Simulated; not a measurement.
# Ba3Gd4O9, a composed functional +U: a self-consistent calculation at fixed positions

Program: an electronic-structure code (development build), plane waves with its own PAW datasets. The cell is a known structure type with other elements put in, at an estimated volume. It was generated, and needn't be a real material.

## Input

Lengths are in Å, energies in eV and positions fractional. Keys for the starting density, mixing and convergence are left out.

```yaml
crystal:
  lattice:
    - [6.18828, 0.0, 0.0]
    - [-3.09414, 5.359208, 0.0]
    - [0.0, -3.572802, 8.503271]
  atoms:
    - { symbol: Ba, position: [0.0, 0.0, 0.0] }
    - { symbol: Ba, position: [0.1617, 0.3234, 0.4851] }
    - { symbol: Ba, position: [0.5749, 0.1498, 0.7247] }
    - { symbol: Gd, position: [0.4245, 0.849, 0.2735] }
    - { symbol: Gd, position: [0.8649, 0.7298, 0.5947] }
    - { symbol: Gd, position: [0.7371, 0.4742, 0.2113] }
    - { symbol: Gd, position: [0.2958, 0.5916, 0.8874] }
    - { symbol: O, position: [0.142, 0.131, 0.765] }
    - { symbol: O, position: [0.634, 0.776, 0.765] }
    - { symbol: O, position: [0.989, 0.623, 0.765] }
    - { symbol: O, position: [0.163, 0.752, 0.429] }
    - { symbol: O, position: [0.677, 0.84, 0.429] }
    - { symbol: O, position: [0.589, 0.266, 0.429] }
    - { symbol: O, position: [0.022, 0.433, 0.051] }
    - { symbol: O, position: [0.618, 0.64, 0.051] }
    - { symbol: O, position: [0.411, 0.029, 0.051] }
kpoints:
  mp_grid: { grid: [4, 4, 2], shift: [0.0, 0.0, 0.5] }
magnetization:
  spin_polarized: false
scf:
  occupations: { method: gaussian, width: 0.0145 }
hamiltonian:
  pseudopotentials: { kind: paw }
  xc: { exchange: slater, correlation: lyp }
  hubbard:
    projectors: all-electron-ortho-atomic
    sites: [{ species: Gd, l: f, u_eff: 5.64 }]
basis:
  ecutwfc: 420
```

## Result

- Free energy: -58229.8190 eV per cell, -3639.3637 eV per atom (its zero depends on the PAW datasets)
- Energy extrapolated to zero smearing: -58229.8181 eV per cell
- Valence electrons: 156
- k-points at the start of the run: 16
- Spin: not polarised

Electrons near each atom are the smooth valence density's integral over a sphere (radii in Å: Ba 1.40, Gd 1.40, O 0.95). The spheres may overlap, only waves up to 11 Å⁻¹ are summed, and the values aren't ionic charges.

| Atom | Electrons |
|---|---|
| Ba 1 | 7.52 |
| Ba 2 | 7.30 |
| Ba 3 | 7.35 |
| Gd 4 | 16.06 |
| Gd 5 | 16.10 |
| Gd 6 | 15.83 |
| Gd 7 | 15.92 |
| O 8 | 5.61 |
| O 9 | 5.61 |
| O 10 | 5.61 |
| O 11 | 5.58 |
| O 12 | 5.58 |
| O 13 | 5.58 |
| O 14 | 5.56 |
| O 15 | 5.56 |
| O 16 | 5.56 |

Eigenvalues of the Hubbard occupation matrices (for one spin):

- Gd 4 4f: 0.01 0.02 0.02 0.61 0.99 1.00 1.00
- Gd 5 4f: 0.00 0.05 0.05 0.47 1.00 1.00 1.00
- Gd 6 4f: 0.00 0.01 0.01 0.70 0.99 1.00 1.00
- Gd 7 4f: 0.00 0.02 0.02 0.55 1.00 1.00 1.00

Long-wave Fourier components of the smooth valence density, as its integral over the cell times exp(-iG·r), in electrons:

| h k l | d, Å | Re | Im |
|---|---|---|---|
| 0 0 1 | 8.503 | 1.82 | -0.27 |
| 0 1 -1 | 5.245 | -6.71 | -5.78 |
| 1 0 0 | 5.245 | -6.71 | 5.78 |
| 1 -1 0 | 5.245 | -6.71 | -5.78 |
| 0 1 0 | 4.941 | -12.0 | 31.3 |
| 1 0 -1 | 4.941 | -12.0 | -31.3 |
| 1 -1 1 | 4.941 | -12.0 | 31.3 |
| 0 0 2 | 4.252 | -4.23 | 3.57 |
| 0 1 -2 | 4.103 | 3.84 | -5.62 |
| 1 0 1 | 4.103 | 3.84 | 5.62 |
| 1 -1 -1 | 4.103 | 3.84 | -5.62 |
| 0 1 1 | 3.695 | -11.0 | -3.97 |
| 1 0 -2 | 3.695 | -11.0 | 3.97 |
| 1 -1 2 | 3.695 | -11.0 | -3.97 |

This state isn't known to be the ground state.
